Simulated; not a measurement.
# O3Se2V, PBE0: a self-consistent calculation at fixed positions

Program: an electronic-structure code (development build), plane waves with its own PAW datasets. The cell is a known structure type with other elements put in, at an estimated volume. It was generated, and needn't be a real material.

## Input

Lengths are in Å, energies in eV and positions fractional. Keys for the starting density, mixing and convergence are left out.

```yaml
crystal:
  lattice:
    - [0.0, 0.0, 3.31942682]
    - [0.0, -3.71047763, 0.0]
    - [6.02461051, 1.85523832, -1.65971341]
  atoms:
    - { symbol: O, position: [0.0, 0.0, 0.0] }
    - { symbol: Se, position: [0.3521, 0.8521, 0.7042] }
    - { symbol: Se, position: [0.6479, 0.1479, 0.2958] }
    - { symbol: V, position: [0.0, 0.5, 0.0], spin: 2.0 }
    - { symbol: O, position: [0.1547, 0.6547, 0.3094] }
    - { symbol: O, position: [0.8453, 0.3453, 0.6906] }
kpoints:
  mp_grid: { grid: [6, 5, 3], shift: [0, 0, 0] }
magnetization:
  spin_polarized: true
scf:
  occupations: { method: cold, width: 0.0168 }
hamiltonian:
  pseudopotentials: { kind: paw }
  xc: pbe0
basis:
  ecutwfc: 420
```

## Result

- Free energy: -15544.7477 eV per cell, -2590.7913 eV per atom (its zero depends on the PAW datasets)
- Energy extrapolated to zero smearing: -15544.7477 eV per cell
- Valence electrons: 63
- k-points at the start of the run: 46
- Spin: collinear
- Total spin moment of the cell: about 0.7 μB

Electrons near each atom are the smooth valence density's integral over a sphere (radii in Å: O 0.95, Se 1.40, V 1.40). The spheres may overlap, only waves up to 11 Å⁻¹ are summed, and the values aren't ionic charges. The spin moments are the program's own, from other spheres that don't overlap.

| Atom | Electrons | Spin moment, μB |
|---|---|---|
| O 1 | 5.76 | -0.05 |
| Se 2 | 14.59 | -0.17 |
| Se 3 | 14.59 | -0.17 |
| V 4 | 13.36 | 1.11 |
| O 5 | 5.58 | -0.13 |
| O 6 | 5.58 | -0.13 |

Long-wave Fourier components of the smooth valence density, as its integral over the cell times exp(-iG·r), in electrons:

| h k l | d, Å | Re | Im |
|---|---|---|---|
| 0 0 1 | 6.025 | 4.72 | 0.00 |
| 0 1 -1 | 3.546 | 4.39 | 0.00 |
| 0 1 0 | 3.546 | 4.35 | 0.00 |
| 1 0 0 | 3.200 | 4.99 | 0.00 |
| 1 0 -1 | 3.200 | 4.99 | 0.00 |
| 0 0 2 | 3.012 | -11.9 | 0.00 |
| 0 1 1 | 2.725 | -14.3 | 0.00 |
| 0 1 -2 | 2.725 | -14.2 | 0.00 |
| 1 0 1 | 2.559 | 21.6 | 0.00 |
| 1 0 -2 | 2.559 | 21.6 | 0.00 |
| 1 1 -1 | 2.474 | -29.6 | 0.00 |
| 1 -1 0 | 2.474 | -29.6 | 0.00 |
| 1 1 0 | 2.288 | 4.47 | 0.00 |
| 1 1 -2 | 2.288 | 4.49 | 0.00 |

This state isn't known to be the ground state. A hybrid can settle in a wrong state on a partly filled d or f shell, so these values are doubtful.
